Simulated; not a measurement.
# O4TbBi2IPt2Co2Se6, PBE: a self-consistent calculation at fixed positions

Program: an electronic-structure code (development build), plane waves with its own PAW datasets. The cell is a stack of two films. It was generated, and needn't be a real material.

## Input

Lengths are in Å, energies in eV and positions fractional. Keys for the starting density, mixing and convergence are left out.

```yaml
crystal:
  lattice:
    - [3.631848, -0.07735, -0.004558]
    - [0.189847, -9.199964, -0.073129]
    - [-0.01255, 0.082041, 10.362023]
  atoms:
    - { symbol: O, position: [0.342189, 0.896943, 0.102795] }
    - { symbol: O, position: [0.801001, 0.898946, 0.306811] }
    - { symbol: O, position: [0.319239, 0.17874, 0.094192] }
    - { symbol: O, position: [0.83479, 0.179821, 0.297169] }
    - { symbol: Tb, position: [0.80443, 0.018805, 0.108977] }
    - { symbol: Bi, position: [0.323643, 0.76796, 0.294443] }
    - { symbol: Bi, position: [0.350289, 0.291133, 0.301953] }
    - { symbol: I, position: [0.815791, 0.527062, 0.100946] }
    - { symbol: Pt, position: [0.049685, 0.837896, 0.915478] }
    - { symbol: Pt, position: [0.557419, 0.354317, 0.92656] }
    - { symbol: Co, position: [0.070626, 0.100742, 0.657789] }
    - { symbol: Co, position: [0.082312, 0.602033, 0.65513] }
    - { symbol: Se, position: [0.538818, 0.034856, 0.815797] }
    - { symbol: Se, position: [0.524527, 0.534342, 0.503274] }
    - { symbol: Se, position: [0.562285, 0.163703, 0.490042] }
    - { symbol: Se, position: [0.528756, 0.655402, 0.79927] }
    - { symbol: Se, position: [0.058689, 0.847234, 0.560432] }
    - { symbol: Se, position: [0.048148, 0.357761, 0.740889] }
kpoints:
  mp_grid: { grid: [5, 2, 2], shift: [0.5, 0.0, 0.5] }
magnetization:
  spin_polarized: false
scf:
  occupations: { method: fermi_dirac }
  lower_state_search: "off"
hamiltonian:
  pseudopotentials: { kind: paw }
  xc: pbe
basis:
  ecutwfc: 420
```

## Result

- Free energy: -112624.2330 eV per cell, -6256.9018 eV per atom (its zero depends on the PAW datasets)
- Energy extrapolated to zero smearing: -112623.7323 eV per cell
- Valence electrons: 256
- k-points at the start of the run: 10
- Spin: not polarised

Electrons near each atom are the smooth valence density's integral over a sphere (radii in Å: O 0.95, Tb 1.40, Bi 1.40, I 1.40, Pt 1.40, Co 1.39, Se 1.40). The spheres may overlap, only waves up to 11 Å⁻¹ are summed, and the values aren't ionic charges.

| Atom | Electrons |
|---|---|
| O 1 | 5.69 |
| O 2 | 5.64 |
| O 3 | 5.56 |
| O 4 | 5.75 |
| Tb 5 | 17.19 |
| Bi 6 | 12.76 |
| Bi 7 | 13.08 |
| I 8 | 15.14 |
| Pt 9 | 16.80 |
| Pt 10 | 16.76 |
| Co 11 | 16.52 |
| Co 12 | 16.88 |
| Se 13 | 14.87 |
| Se 14 | 14.95 |
| Se 15 | 15.10 |
| Se 16 | 14.98 |
| Se 17 | 14.84 |
| Se 18 | 14.91 |

Long-wave Fourier components of the smooth valence density, as its integral over the cell times exp(-iG·r), in electrons:

| h k l | d, Å | Re | Im |
|---|---|---|---|
| 0 0 1 | 10.361 | 1.23 | 27.4 |
| 0 1 0 | 9.193 | 11.5 | -1.36 |
| 0 1 -1 | 6.931 | 12.0 | 13.5 |
| 0 1 1 | 6.823 | 0.69 | -10.9 |
| 0 0 2 | 5.181 | -8.75 | -13.9 |
| 0 2 0 | 4.596 | 7.30 | -9.50 |
| 0 1 -2 | 4.544 | -2.47 | 5.43 |
| 0 1 2 | 4.483 | 2.59 | -0.91 |
| 0 2 -1 | 4.226 | 0.07 | 18.8 |
| 0 2 1 | 4.177 | 27.0 | 37.8 |
| 1 0 0 | 3.630 | -0.81 | -0.92 |
| 0 2 -2 | 3.466 | 46.3 | 46.6 |
| 0 0 3 | 3.454 | -8.97 | 1.08 |
| 1 0 -1 | 3.428 | -18.5 | 2.41 |

This state isn't known to be the ground state.
